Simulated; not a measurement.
# Sb, PBE: a self-consistent calculation at fixed positions

Program: an electronic-structure code (development build), plane waves with its own PAW datasets. The system is an isolated atom, molecule or cluster in a periodic box.

## Input

Lengths are in Å, energies in eV and positions fractional. Keys for the starting density, mixing and convergence are left out.

```yaml
crystal:
  lattice:
    - [7.573966, 0.0, 0.0]
    - [0.0, 6.246433, 0.0]
    - [0.0, 0.0, 5.863206]
  atoms:
    - { symbol: Sb, position: [0.234434, 0.143535, 0.848432] }
kpoints:
  mp_grid: { grid: [1, 1, 1], shift: [0.0, 0.0, 0.0] }
magnetization:
  spin_polarized: false
scf:
  occupations: { method: fermi_dirac }
  lower_state_search: "off"
hamiltonian:
  pseudopotentials: { kind: paw }
  xc: pbe
basis:
  ecutwfc: 420
```

## Result

- Free energy: -6480.5482 eV per cell, -6480.5482 eV per atom (its zero depends on the PAW datasets)
- Energy extrapolated to zero smearing: -6480.3434 eV per cell
- Valence electrons: 15
- k-points at the start of the run: 1
- Spin: not polarised

Electrons near each atom are the smooth valence density's integral over a sphere (radii in Å: Sb 1.40). The spheres may overlap, only waves up to 11 Å⁻¹ are summed, and the values aren't ionic charges.

| Atom | Electrons |
|---|---|
| Sb 1 | 12.81 |

Long-wave Fourier components of the smooth valence density, as its integral over the cell times exp(-iG·r), in electrons:

| h k l | d, Å | Re | Im |
|---|---|---|---|
| 1 0 0 | 7.574 | 1.31 | -13.4 |
| 0 1 0 | 6.246 | 8.01 | -10.1 |
| 0 0 1 | 5.863 | 7.37 | 10.4 |
| 1 1 0 | 4.819 | -8.47 | -8.16 |
| 1 -1 0 | 4.819 | 9.89 | -6.36 |
| 1 0 1 | 4.636 | 10.1 | -5.77 |
| 1 0 -1 | 4.636 | -8.75 | -7.62 |
| 0 1 1 | 4.275 | 11.2 | 0.56 |
| 0 1 -1 | 4.275 | -3.13 | -10.8 |
| 2 0 0 | 3.787 | -10.1 | -2.00 |
| 1 1 1 | 3.723 | 1.53 | -10.2 |
| 1 1 -1 | 3.723 | -10.2 | 1.91 |
| 1 -1 1 | 3.723 | 9.59 | 3.84 |
| 1 -1 -1 | 3.723 | 0.49 | -10.3 |

This state isn't known to be the ground state.
